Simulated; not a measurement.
# RbTl, a composed functional: a self-consistent calculation at fixed positions

Program: an electronic-structure code (development build), plane waves with its own PAW datasets. The cell is a known structure type with other elements put in, at an estimated volume. It was generated, and needn't be a real material.

## Input

Lengths are in Å, energies in eV and positions fractional. Keys for the starting density, mixing and convergence are left out.

```yaml
crystal:
  lattice:
    - [4.197194, 0.0, 0.0]
    - [0.0, 4.197194, 0.0]
    - [0.0, 0.0, 4.197194]
  atoms:
    - { symbol: Rb, position: [0.0, 0.0, 0.0] }
    - { symbol: Tl, position: [0.5, 0.5, 0.5] }
kpoints:
  mp_grid: { grid: [4, 4, 4], shift: [0.0, 0.0, 0.0] }
magnetization:
  spin_polarized: false
scf:
  occupations: { method: fermi_dirac }
  lower_state_search: "off"
hamiltonian:
  pseudopotentials: { kind: paw }
  xc: { exchange: slater, correlation: pbe }
basis:
  ecutwfc: 420
```

## Result

- Free energy: -14179.1273 eV per cell, -7089.5637 eV per atom (its zero depends on the PAW datasets)
- Energy extrapolated to zero smearing: -14179.1112 eV per cell
- Valence electrons: 22
- k-points at the start of the run: 10
- Spin: not polarised

Electrons near each atom are the smooth valence density's integral over a sphere (radii in Å: Rb 1.40, Tl 1.40). The spheres may overlap, only waves up to 11 Å⁻¹ are summed, and the values aren't ionic charges.

| Atom | Electrons |
|---|---|
| Rb 1 | 7.46 |
| Tl 2 | 11.21 |

Long-wave Fourier components of the smooth valence density, as its integral over the cell times exp(-iG·r), in electrons:

| h k l | d, Å | Re | Im |
|---|---|---|---|
| 0 0 1 | 4.197 | -3.39 | 0.00 |
| 0 1 0 | 4.197 | -3.39 | 0.00 |
| 1 0 0 | 4.197 | -3.39 | 0.00 |
| 0 1 1 | 2.968 | 10.8 | 0.00 |
| 0 1 -1 | 2.968 | 10.8 | 0.00 |
| 1 0 1 | 2.968 | 10.8 | 0.00 |
| 1 0 -1 | 2.968 | 10.8 | 0.00 |
| 1 1 0 | 2.968 | 10.8 | 0.00 |
| 1 -1 0 | 2.968 | 10.8 | 0.00 |
| 1 1 1 | 2.423 | -2.26 | 0.00 |
| 1 1 -1 | 2.423 | -2.26 | 0.00 |
| 1 -1 1 | 2.423 | -2.26 | 0.00 |
| 1 -1 -1 | 2.423 | -2.26 | 0.00 |
| 0 0 2 | 2.099 | 6.28 | 0.00 |

This state isn't known to be the ground state.
